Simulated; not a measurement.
# O2GaCu, PBE: a self-consistent calculation at fixed positions

Program: an electronic-structure code (development build), plane waves with its own PAW datasets. The cell is a crystal's, with a point defect. It was generated, and needn't be a real material.

## Input

Lengths are in Å, energies in eV and positions fractional. Keys for the starting density, mixing and convergence are left out.

```yaml
crystal:
  lattice:
    - [0.776438, -1.356449, -2.575421]
    - [-0.00088, 1.555313, -2.574813]
    - [5.123868, 1.320926, 2.555996]
  atoms:
    - { symbol: O, position: [0.501494, 0.521655, 0.520902] }
    - { symbol: Ga, position: [0.08905, 0.12615, 0.330965] }
    - { symbol: O, position: [0.90752, 0.883184, 0.671657] }
    - { symbol: Cu, position: [0.001619, 0.999721, 0.985946] }
kpoints:
  mp_grid: { grid: [7, 7, 3], shift: [0.0, 0.0, 0.5] }
magnetization:
  spin_polarized: false
scf:
  occupations: { method: fermi_dirac }
  lower_state_search: "off"
hamiltonian:
  pseudopotentials: { kind: paw }
  xc: pbe
basis:
  ecutwfc: 420
```

## Result

- Free energy: -11535.2404 eV per cell, -2883.8101 eV per atom (its zero depends on the PAW datasets)
- Energy extrapolated to zero smearing: -11535.1775 eV per cell
- Valence electrons: 44
- k-points at the start of the run: 74
- Spin: not polarised

Electrons near each atom are the smooth valence density's integral over a sphere (radii in Å: O 0.95, Ga 1.40, Cu 1.40). The spheres may overlap, only waves up to 11 Å⁻¹ are summed, and the values aren't ionic charges.

| Atom | Electrons |
|---|---|
| O 1 | 5.58 |
| Ga 2 | 12.87 |
| O 3 | 5.50 |
| Cu 4 | 19.28 |

Long-wave Fourier components of the smooth valence density, as its integral over the cell times exp(-iG·r), in electrons:

| h k l | d, Å | Re | Im |
|---|---|---|---|
| 0 0 1 | 5.621 | 3.79 | -2.91 |
| 0 0 2 | 2.811 | 10.9 | 5.14 |
| 1 0 0 | 2.584 | 19.9 | -2.37 |
| 0 1 0 | 2.574 | 18.3 | -2.78 |
| 1 1 -1 | 2.574 | 18.5 | 1.65 |
| 0 1 -1 | 2.494 | 20.2 | 3.00 |
| 1 1 0 | 2.493 | 19.7 | -4.95 |
| 1 0 -1 | 2.487 | 17.7 | 3.51 |
| 1 0 1 | 2.229 | 6.08 | -1.61 |
| 1 1 -2 | 2.212 | 5.16 | -0.40 |
| 0 1 1 | 2.212 | 5.08 | -0.74 |
| 0 1 -2 | 2.068 | -1.50 | -3.08 |
| 1 1 1 | 2.067 | -1.23 | 2.94 |
| 1 0 -2 | 2.055 | -0.86 | -4.69 |

This state isn't known to be the ground state.
